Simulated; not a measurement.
# Cr4O4Br4, r2SCAN: a self-consistent calculation at fixed positions

Program: an electronic-structure code (development build), plane waves with its own PAW datasets. The cell matches entry 1534386 of the Crystallography Open Database, at 0.973 times its volume per atom.

## Input

Lengths are in Å, energies in eV and positions fractional. Keys for the starting density, mixing and convergence are left out.

```yaml
crystal:
  lattice:
    - [3.82830127, 0.0, 0.0]
    - [0.0, 6.40593823, 0.0]
    - [0.0, 0.0, 8.28490774]
  atoms:
    - { symbol: Cr, position: [0.25, 0.125, 0.102] }
    - { symbol: Cr, position: [0.25, 0.625, 0.102] }
    - { symbol: Cr, position: [0.75, 0.375, 0.898] }
    - { symbol: Cr, position: [0.75, 0.875, 0.898] }
    - { symbol: O, position: [0.25, 0.375, 0.965] }
    - { symbol: O, position: [0.25, 0.875, 0.965] }
    - { symbol: O, position: [0.75, 0.125, 0.035] }
    - { symbol: O, position: [0.75, 0.625, 0.035] }
    - { symbol: Br, position: [0.25, 0.375, 0.32] }
    - { symbol: Br, position: [0.25, 0.875, 0.32] }
    - { symbol: Br, position: [0.75, 0.125, 0.68] }
    - { symbol: Br, position: [0.75, 0.625, 0.68] }
kpoints:
  mp_grid: { grid: [5, 3, 2], shift: [0.0, 0.5, 0.5] }
magnetization:
  spin_polarized: true
scf:
  occupations: { method: cold, width: 0.0847 }
hamiltonian:
  pseudopotentials: { kind: paw }
  xc: r2scan
basis:
  ecutwfc: 500
```

## Result

- Free energy: -26987.0255 eV per cell, -2248.9188 eV per atom (its zero depends on the PAW datasets)
- Energy extrapolated to zero smearing: -26987.0255 eV per cell
- Valence electrons: 108
- k-points at the start of the run: 6
- Spin: collinear
- Total spin moment of the cell: about 12.0 μB

Electrons near each atom are the smooth valence density's integral over a sphere (radii in Å: Cr 1.40, O 0.95, Br 1.40). The spheres may overlap, only waves up to 11 Å⁻¹ are summed, and the values aren't ionic charges. The spin moments are the program's own, from other spheres that don't overlap.

| Atom | Electrons | Spin moment, μB |
|---|---|---|
| Cr 1 | 13.94 | 2.42 |
| Cr 2 | 13.94 | 2.42 |
| Cr 3 | 13.94 | 2.42 |
| Cr 4 | 13.94 | 2.42 |
| O 5 | 5.83 | 0.03 |
| O 6 | 5.83 | 0.03 |
| O 7 | 5.83 | 0.03 |
| O 8 | 5.83 | 0.03 |
| Br 9 | 6.23 | 0.01 |
| Br 10 | 6.23 | 0.01 |
| Br 11 | 6.23 | 0.01 |
| Br 12 | 6.23 | 0.01 |

Long-wave Fourier components of the smooth valence density, as its integral over the cell times exp(-iG·r), in electrons:

| h k l | d, Å | Re | Im |
|---|---|---|---|
| 0 0 1 | 8.285 | 53.7 | 0.00 |
| 0 0 2 | 4.143 | 19.8 | 0.00 |
| 1 0 1 | 3.475 | -32.9 | 0.00 |
| 1 0 -1 | 3.475 | 32.9 | 0.00 |
| 0 2 1 | 2.987 | -15.6 | 0.00 |
| 0 2 -1 | 2.987 | 15.6 | 0.00 |
| 1 0 2 | 2.812 | -19.3 | 0.00 |
| 1 0 -2 | 2.812 | 19.3 | 0.00 |
| 0 0 3 | 2.762 | 10.7 | 0.00 |
| 0 2 2 | 2.534 | -44.4 | 0.00 |
| 0 2 -2 | 2.534 | 44.4 | 0.00 |
| 1 2 0 | 2.457 | -9.61 | 0.00 |
| 1 -2 0 | 2.457 | 9.61 | 0.00 |
| 1 2 1 | 2.355 | -13.1 | 0.00 |

This state isn't known to be the ground state.
